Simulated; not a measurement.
# Ge4Se4, r2SCAN: a self-consistent calculation at fixed positions

Program: an electronic-structure code (development build), plane waves with its own PAW datasets. The cell is strained, with displaced atoms. It was generated, and needn't be a real material.

## Input

Lengths are in Å, energies in eV and positions fractional. Keys for the starting density, mixing and convergence are left out.

```yaml
crystal:
  lattice:
    - [4.469756, -0.004483, 0.069264]
    - [-0.00391, 3.819401, -0.001634]
    - [0.17063, -0.004616, 10.935076]
  atoms:
    - { symbol: Ge, position: [0.08432, 0.266944, 0.856415] }
    - { symbol: Ge, position: [0.381295, 0.257429, 0.368404] }
    - { symbol: Ge, position: [0.66492, 0.759582, 0.651] }
    - { symbol: Ge, position: [0.87478, 0.72362, 0.123579] }
    - { symbol: Se, position: [0.522952, 0.202971, 0.156495] }
    - { symbol: Se, position: [0.0197, 0.266892, 0.629686] }
    - { symbol: Se, position: [0.97738, 0.72275, 0.352237] }
    - { symbol: Se, position: [0.536809, 0.82041, 0.850029] }
kpoints:
  mp_grid: { grid: [4, 5, 2], shift: [0.5, 0.5, 0.0] }
magnetization:
  spin_polarized: false
scf:
  occupations: { method: fermi_dirac }
  lower_state_search: "off"
hamiltonian:
  pseudopotentials: { kind: paw }
  xc: r2scan
basis:
  ecutwfc: 500
```

## Result

- Free energy: -39124.6186 eV per cell, -4890.5773 eV per atom (its zero depends on the PAW datasets)
- Energy extrapolated to zero smearing: -39124.6140 eV per cell
- Valence electrons: 120
- k-points at the start of the run: 20
- Spin: not polarised

Electrons near each atom are the smooth valence density's integral over a sphere (radii in Å: Ge 1.40, Se 1.40). The spheres may overlap, only waves up to 11 Å⁻¹ are summed, and the values aren't ionic charges.

| Atom | Electrons |
|---|---|
| Ge 1 | 12.59 |
| Ge 2 | 12.73 |
| Ge 3 | 13.00 |
| Ge 4 | 12.75 |
| Se 5 | 15.19 |
| Se 6 | 15.12 |
| Se 7 | 15.07 |
| Se 8 | 15.17 |

Long-wave Fourier components of the smooth valence density, as the integral over the cell of the density times exp(-iG·r), in electrons:

| h k l | d, Å | Re | Im |
|---|---|---|---|
| 0 0 1 | 10.931 | -1.25 | 0.66 |
| 0 0 2 | 5.466 | -21.9 | 0.10 |
| 1 0 0 | 4.468 | 3.86 | 9.57 |
| 1 0 1 | 4.182 | -11.9 | 7.30 |
| 1 0 -1 | 4.092 | -8.48 | 1.50 |
| 0 1 0 | 3.819 | 2.72 | -0.80 |
| 0 0 3 | 3.644 | -1.12 | -1.63 |
| 0 1 -1 | 3.607 | 6.11 | -0.16 |
| 0 1 1 | 3.605 | 4.08 | 6.21 |
| 1 0 2 | 3.513 | 28.2 | -4.65 |
| 1 0 -2 | 3.408 | -19.1 | -0.99 |
| 0 1 -2 | 3.132 | 0.73 | -1.79 |
| 0 1 2 | 3.130 | -4.94 | -0.83 |
| 1 -1 0 | 2.906 | 16.9 | 0.35 |

This state isn't known to be the ground state.
